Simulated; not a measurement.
# Li3BrAl, a composed functional: a self-consistent calculation at fixed positions

Program: an electronic-structure code (development build), plane waves with its own PAW datasets. The cell is a known structure type with other elements put in, at an estimated volume. It was generated, and needn't be a real material.

## Input

Lengths are in Å, energies in eV and positions fractional. Keys for the starting density, mixing and convergence are left out.

```yaml
crystal:
  lattice:
    - [4.260894, 0.0, 0.0]
    - [0.0, 4.260894, 0.0]
    - [0.0, 0.0, 4.260894]
  atoms:
    - { symbol: Li, position: [0.5, 0.0, 0.0] }
    - { symbol: Li, position: [0.0, 0.5, 0.0] }
    - { symbol: Li, position: [0.0, 0.0, 0.5] }
    - { symbol: Br, position: [0.5, 0.5, 0.5] }
    - { symbol: Al, position: [0.0, 0.0, 0.0] }
kpoints:
  mp_grid: { grid: [3, 3, 3], shift: [0, 0, 0] }
magnetization:
  spin_polarized: false
scf:
  occupations: { method: fermi_dirac }
hamiltonian:
  pseudopotentials: { kind: paw }
  xc: { preset: r2scan0, exx: 0.319 }
basis:
  ecutwfc: 500
```

## Result

The hybrid ran on the mesh above. Its free energy and density were then corrected to a 4×4×4 mesh, by adding the change that an r2SCAN run showed between the two meshes.

- Free energy: -3943.4141 eV per cell, -788.6828 eV per atom (its zero depends on the PAW datasets)
- Valence electrons: 19
- k-points at the start of the run: 4
- Spin: not polarised

Electrons near each atom are the smooth valence density's integral over a sphere (radii in Å: Li 1.40, Br 1.40, Al 1.40). The spheres may overlap, only waves up to 11 Å⁻¹ are summed, and the values aren't ionic charges.

| Atom | Electrons |
|---|---|
| Li 1 | 3.08 |
| Li 2 | 3.08 |
| Li 3 | 3.08 |
| Br 4 | 5.97 |
| Al 5 | 2.42 |

Long-wave Fourier components of the smooth valence density, as its integral over the cell times exp(-iG·r), in electrons:

| h k l | d, Å | Re | Im |
|---|---|---|---|
| 0 0 1 | 4.261 | -0.83 | 0.00 |
| 0 1 0 | 4.261 | -0.83 | 0.00 |
| 1 0 0 | 4.261 | -0.83 | 0.00 |
| 0 1 1 | 3.013 | 1.58 | 0.00 |
| 0 1 -1 | 3.013 | 1.58 | 0.00 |
| 1 0 1 | 3.013 | 1.58 | 0.00 |
| 1 0 -1 | 3.013 | 1.58 | 0.00 |
| 1 1 0 | 3.013 | 1.58 | 0.00 |
| 1 -1 0 | 3.013 | 1.58 | 0.00 |
| 1 1 1 | 2.460 | -6.58 | 0.00 |
| 1 1 -1 | 2.460 | -6.58 | 0.00 |
| 1 -1 1 | 2.460 | -6.58 | 0.00 |
| 1 -1 -1 | 2.460 | -6.58 | 0.00 |
| 0 0 2 | 2.130 | 5.43 | 0.00 |

A later search on this cell and these settings reached a state 15 meV per atom lower, so the state above isn't the ground state.
